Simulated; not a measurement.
# CoP2, r2SCAN: a self-consistent calculation at fixed positions

Program: an electronic-structure code (development build), plane waves with its own PAW datasets. The cell is a known structure type with other elements put in, then strained and with its atoms displaced. It was generated, and needn't be a real material.

## Input

Lengths are in Å, energies in eV and positions fractional. Keys for the starting density, mixing and convergence are left out.

```yaml
crystal:
  lattice:
    - [0.043921, 2.728689, 2.722301]
    - [2.724745, 0.038096, 2.728127]
    - [2.700738, 2.710508, 0.062102]
  atoms:
    - { symbol: Co, position: [0.989842, 0.991659, 0.001736] }
    - { symbol: P, position: [0.23477, 0.262207, 0.260146] }
    - { symbol: P, position: [0.749784, 0.751154, 0.728761] }
kpoints:
  mp_grid: { grid: [6, 6, 6], shift: [0.5, 0.0, 0.0] }
magnetization:
  spin_polarized: false
scf:
  occupations: { method: fermi_dirac }
  lower_state_search: "off"
hamiltonian:
  pseudopotentials: { kind: paw }
  xc: r2scan
basis:
  ecutwfc: 500
```

## Result

- Free energy: -6650.1652 eV per cell, -2216.7217 eV per atom (its zero depends on the PAW datasets)
- Energy extrapolated to zero smearing: -6650.1409 eV per cell
- Valence electrons: 27
- k-points at the start of the run: 108
- Spin: not polarised

Electrons near each atom are the smooth valence density's integral over a sphere (radii in Å: Co 1.39, P 1.39). The spheres may overlap, only waves up to 11 Å⁻¹ are summed, and the values aren't ionic charges.

| Atom | Electrons |
|---|---|
| Co 1 | 17.63 |
| P 2 | 4.79 |
| P 3 | 4.79 |

Long-wave Fourier components of the smooth valence density, as its integral over the cell times exp(-iG·r), in electrons:

| h k l | d, Å | Re | Im |
|---|---|---|---|
| 1 1 1 | 3.167 | 13.3 | 1.39 |
| 0 1 0 | 3.109 | 12.8 | 0.69 |
| 1 0 0 | 3.099 | 13.1 | 0.83 |
| 0 0 1 | 3.072 | 12.5 | -0.16 |
| 1 0 1 | 2.700 | 9.26 | 0.41 |
| 1 1 0 | 2.693 | 9.19 | 1.37 |
| 0 1 1 | 2.690 | 9.28 | 0.51 |
| 1 2 1 | 1.928 | 9.54 | 1.46 |
| 2 1 1 | 1.927 | 9.54 | 1.60 |
| 1 1 2 | 1.912 | 9.47 | 0.89 |
| 1 -1 0 | 1.899 | 9.41 | 0.13 |
| 0 1 -1 | 1.887 | 9.27 | 0.56 |
| 1 0 -1 | 1.880 | 9.22 | 0.68 |
| 2 2 1 | 1.646 | 7.59 | 1.73 |

This state isn't known to be the ground state.
